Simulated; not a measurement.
# Sc3SnB, PBE: a self-consistent calculation at fixed positions

Program: an electronic-structure code (development build), plane waves with its own PAW datasets. The cell is strained, with displaced atoms. It was generated, and needn't be a real material.

## Input

Lengths are in Å, energies in eV and positions fractional. Keys for the starting density, mixing and convergence are left out.

```yaml
crystal:
  lattice:
    - [4.458804, 0.007699, -0.003533]
    - [0.007699, 4.467256, -0.011155]
    - [-0.003533, -0.011155, 4.51511]
  atoms:
    - { symbol: Sc, position: [0.991693, 0.482757, 0.535778] }
    - { symbol: Sc, position: [0.508865, 0.014442, 0.503711] }
    - { symbol: Sc, position: [0.527766, 0.529157, 0.966719] }
    - { symbol: Sn, position: [0.04559, 0.017555, 0.026684] }
    - { symbol: B, position: [0.485402, 0.489553, 0.493801] }
kpoints:
  mp_grid: { grid: [4, 4, 4], shift: [0.5, 0.0, 0.5] }
magnetization:
  spin_polarized: false
scf:
  occupations: { method: fermi_dirac }
  lower_state_search: "off"
hamiltonian:
  pseudopotentials: { kind: paw }
  xc: pbe
basis:
  ecutwfc: 420
```

## Result

- Free energy: -12589.7078 eV per cell, -2517.9416 eV per atom (its zero depends on the PAW datasets)
- Energy extrapolated to zero smearing: -12589.6869 eV per cell
- Valence electrons: 50
- k-points at the start of the run: 32
- Spin: not polarised

Electrons near each atom are the smooth valence density's integral over a sphere (radii in Å: Sc 1.40, Sn 1.40, B 1.15). The spheres may overlap, only waves up to 11 Å⁻¹ are summed, and the values aren't ionic charges.

| Atom | Electrons |
|---|---|
| Sc 1 | 9.82 |
| Sc 2 | 9.83 |
| Sc 3 | 9.81 |
| Sn 4 | 12.41 |
| B 5 | 3.14 |

Long-wave Fourier components of the smooth valence density, as its integral over the cell times exp(-iG·r), in electrons:

| h k l | d, Å | Re | Im |
|---|---|---|---|
| 0 0 1 | 4.515 | -0.05 | 1.93 |
| 0 1 0 | 4.467 | 0.16 | -1.50 |
| 1 0 0 | 4.459 | -0.23 | -0.92 |
| 0 1 -1 | 3.183 | 3.85 | 5.75 |
| 1 0 -1 | 3.175 | 4.38 | -0.45 |
| 1 0 1 | 3.170 | 2.91 | -3.22 |
| 0 1 1 | 3.168 | 3.35 | -2.39 |
| 1 1 0 | 3.161 | 2.75 | -5.45 |
| 1 -1 0 | 3.150 | 3.54 | -1.29 |
| 1 1 -1 | 2.595 | 21.1 | -3.35 |
| 1 -1 1 | 2.587 | 21.7 | -2.68 |
| 1 1 1 | 2.584 | 21.2 | -6.08 |
| 1 -1 -1 | 2.581 | 22.2 | 0.10 |
| 0 0 2 | 2.257 | 19.9 | -2.44 |

This state isn't known to be the ground state.
